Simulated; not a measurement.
# Os2In4, r2SCAN: a self-consistent calculation at fixed positions

Program: an electronic-structure code (development build), plane waves with its own PAW datasets. The cell is a known structure type with other elements put in, at an estimated volume. It was generated, and needn't be a real material.

## Input

Lengths are in Å, energies in eV and positions fractional. Keys for the starting density, mixing and convergence are left out.

```yaml
crystal:
  lattice:
    - [5.703007, 0.0, 0.0]
    - [0.0, 6.5234431, 0.0]
    - [0.0, 0.0, 3.17498799]
  atoms:
    - { symbol: Os, position: [0.0, 0.0, 0.0] }
    - { symbol: Os, position: [0.5, 0.5, 0.5] }
    - { symbol: In, position: [0.1701, 0.3671, 0.0] }
    - { symbol: In, position: [0.8299, 0.6329, 0.0] }
    - { symbol: In, position: [0.6701, 0.1329, 0.5] }
    - { symbol: In, position: [0.3299, 0.8671, 0.5] }
kpoints:
  mp_grid: { grid: [3, 3, 6], shift: [0.5, 0.5, 0.5] }
magnetization:
  spin_polarized: false
scf:
  occupations: { method: fermi_dirac }
  lower_state_search: "off"
hamiltonian:
  pseudopotentials: { kind: paw }
  xc: r2scan
basis:
  ecutwfc: 500
```

## Result

- Free energy: -45237.3869 eV per cell, -7539.5645 eV per atom (its zero depends on the PAW datasets)
- Energy extrapolated to zero smearing: -45237.3069 eV per cell
- Valence electrons: 84
- k-points at the start of the run: 12
- Spin: not polarised

Electrons near each atom are the smooth valence density's integral over a sphere (radii in Å: Os 1.40, In 1.40). The spheres may overlap, only waves up to 11 Å⁻¹ are summed, and the values aren't ionic charges.

| Atom | Electrons |
|---|---|
| Os 1 | 15.10 |
| Os 2 | 15.10 |
| In 3 | 11.78 |
| In 4 | 11.78 |
| In 5 | 11.78 |
| In 6 | 11.78 |

Long-wave Fourier components of the smooth valence density, as its integral over the cell times exp(-iG·r), in electrons:

| h k l | d, Å | Re | Im |
|---|---|---|---|
| 1 1 0 | 4.294 | 11.8 | 0.00 |
| 1 -1 0 | 4.294 | 11.8 | 0.00 |
| 0 2 0 | 3.262 | 16.7 | 0.00 |
| 0 1 1 | 2.855 | -2.03 | 0.00 |
| 0 1 -1 | 2.855 | -2.03 | 0.00 |
| 2 0 0 | 2.852 | 1.82 | 0.00 |
| 1 2 0 | 2.831 | 24.9 | 0.00 |
| 1 -2 0 | 2.831 | -24.9 | 0.00 |
| 1 0 1 | 2.774 | 30.4 | 0.00 |
| 1 0 -1 | 2.774 | 30.4 | 0.00 |
| 2 1 0 | 2.613 | -16.5 | 0.00 |
| 2 -1 0 | 2.613 | 16.5 | 0.00 |
| 1 1 1 | 2.553 | -16.7 | 0.00 |
| 1 1 -1 | 2.553 | -16.7 | 0.00 |

This state isn't known to be the ground state.
